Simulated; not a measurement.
# F2LuPt2, a composed functional: a self-consistent calculation at fixed positions

Program: an electronic-structure code (development build), plane waves with its own PAW datasets. The cell is a known structure type with other elements put in, then strained and with its atoms displaced. It was generated, and needn't be a real material.

## Input

Lengths are in Å, energies in eV and positions fractional. Keys for the starting density, mixing and convergence are left out.

```yaml
crystal:
  lattice:
    - [-0.010113, 3.958395, 0.016211]
    - [3.923658, -0.010113, 0.018132]
    - [1.93477, 1.95447, -4.878649]
  atoms:
    - { symbol: F, position: [0.368751, 0.380521, 0.264192] }
    - { symbol: F, position: [0.649627, 0.645145, 0.71978] }
    - { symbol: Lu, position: [0.980098, 0.005033, 0.99929] }
    - { symbol: Pt, position: [0.784133, 0.26363, 0.489865] }
    - { symbol: Pt, position: [0.208338, 0.754203, 0.499291] }
kpoints:
  mp_grid: { grid: [5, 5, 4], shift: [0.0, 0.5, 0.0] }
magnetization:
  spin_polarized: false
scf:
  occupations: { method: fermi_dirac }
  lower_state_search: "off"
hamiltonian:
  pseudopotentials: { kind: paw }
  xc: { exchange: { rpbe: 0.22, pbe: 0.78 }, correlation: pbe }
basis:
  ecutwfc: 420
```

## Result

- Free energy: -41400.8252 eV per cell, -8280.1650 eV per atom (its zero depends on the PAW datasets)
- Energy extrapolated to zero smearing: -41400.7759 eV per cell
- Valence electrons: 75
- k-points at the start of the run: 51
- Spin: not polarised

Electrons near each atom are the smooth valence density's integral over a sphere (radii in Å: F 0.96, Lu 1.40, Pt 1.40). The spheres may overlap, only waves up to 11 Å⁻¹ are summed, and the values aren't ionic charges.

| Atom | Electrons |
|---|---|
| F 1 | 6.72 |
| F 2 | 6.74 |
| Lu 3 | 22.65 |
| Pt 4 | 17.08 |
| Pt 5 | 17.11 |

Long-wave Fourier components of the smooth valence density, as its integral over the cell times exp(-iG·r), in electrons:

| h k l | d, Å | Re | Im |
|---|---|---|---|
| 0 0 1 | 4.896 | -10.2 | -1.01 |
| 1 0 0 | 3.680 | 17.4 | 2.94 |
| 1 0 1 | 3.659 | 5.59 | 2.20 |
| 0 1 0 | 3.654 | 10.3 | 0.07 |
| 0 1 1 | 3.631 | 11.4 | -0.28 |
| 1 -1 0 | 2.794 | 6.92 | 1.25 |
| 1 1 1 | 2.779 | 7.12 | 0.69 |
| 1 0 -1 | 2.528 | 18.4 | 1.02 |
| 0 1 -1 | 2.521 | 24.1 | -1.66 |
| 1 0 2 | 2.508 | 26.0 | 2.67 |
| 0 1 2 | 2.498 | 23.7 | -0.17 |
| 0 0 2 | 2.448 | 22.7 | 0.37 |
| 1 1 0 | 2.430 | 30.3 | 1.02 |
| 1 -1 1 | 2.427 | 30.8 | 4.26 |

This state isn't known to be the ground state.
